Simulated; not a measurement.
# IrLa2In8, PBEsol: a self-consistent calculation at fixed positions

Program: an electronic-structure code (development build), plane waves with its own PAW datasets. The cell is strained, with displaced atoms. It was generated, and needn't be a real material.

## Input

Lengths are in Å, energies in eV and positions fractional. Keys for the starting density, mixing and convergence are left out.

```yaml
crystal:
  lattice:
    - [4.654129, -0.060857, -0.125749]
    - [-0.060857, 4.572371, 0.085011]
    - [-0.32899, 0.22241, 11.901649]
  atoms:
    - { symbol: Ir, position: [0.929039, 0.955953, 0.515091] }
    - { symbol: La, position: [0.034528, 0.014409, 0.744979] }
    - { symbol: La, position: [0.000632, 0.017556, 0.192608] }
    - { symbol: In, position: [0.52898, 0.015936, 0.974817] }
    - { symbol: In, position: [0.068834, 0.434564, 0.995622] }
    - { symbol: In, position: [0.010175, 0.495493, 0.607551] }
    - { symbol: In, position: [0.518154, 0.030971, 0.582165] }
    - { symbol: In, position: [0.045004, 0.45737, 0.398009] }
    - { symbol: In, position: [0.490291, 0.021438, 0.386624] }
    - { symbol: In, position: [0.518668, 0.567531, 0.813739] }
    - { symbol: In, position: [0.423529, 0.458565, 0.214484] }
kpoints:
  mp_grid: { grid: [4, 4, 2], shift: [0.0, 0.0, 0.5] }
magnetization:
  spin_polarized: false
scf:
  occupations: { method: gaussian, width: 0.1236 }
  lower_state_search: "off"
hamiltonian:
  pseudopotentials: { kind: paw }
  xc: pbesol
basis:
  ecutwfc: 420
```

## Result

- Free energy: -68321.6845 eV per cell, -6211.0622 eV per atom (its zero depends on the PAW datasets)
- Energy extrapolated to zero smearing: -68321.6545 eV per cell
- Valence electrons: 143
- k-points at the start of the run: 16
- Spin: not polarised

Electrons near each atom are the smooth valence density's integral over a sphere (radii in Å: Ir 1.40, La 1.40, In 1.40). The spheres may overlap, only waves up to 11 Å⁻¹ are summed, and the values aren't ionic charges.

| Atom | Electrons |
|---|---|
| Ir 1 | 16.76 |
| La 2 | 8.52 |
| La 3 | 8.36 |
| In 4 | 11.49 |
| In 5 | 11.51 |
| In 6 | 12.07 |
| In 7 | 12.36 |
| In 8 | 11.74 |
| In 9 | 11.92 |
| In 10 | 11.53 |
| In 11 | 11.63 |

Long-wave Fourier components of the smooth valence density, as its integral over the cell times exp(-iG·r), in electrons:

| h k l | d, Å | Re | Im |
|---|---|---|---|
| 0 0 1 | 11.883 | -20.6 | 2.21 |
| 0 0 2 | 5.941 | 16.7 | -0.35 |
| 1 0 0 | 4.648 | 5.93 | -4.45 |
| 0 1 0 | 4.569 | 8.63 | -7.35 |
| 1 0 -1 | 4.410 | -8.48 | -8.18 |
| 0 1 1 | 4.317 | -23.5 | -0.89 |
| 1 0 1 | 4.251 | -22.1 | -4.58 |
| 0 1 -1 | 4.214 | -8.20 | -4.60 |
| 0 0 3 | 3.961 | -1.35 | 10.3 |
| 1 0 -2 | 3.760 | 11.5 | 19.9 |
| 0 1 2 | 3.687 | 15.5 | -6.66 |
| 1 0 2 | 3.569 | 13.8 | -5.92 |
| 0 1 -2 | 3.560 | 17.9 | 1.62 |
| 1 -1 0 | 3.300 | -9.09 | 15.6 |

This state isn't known to be the ground state.
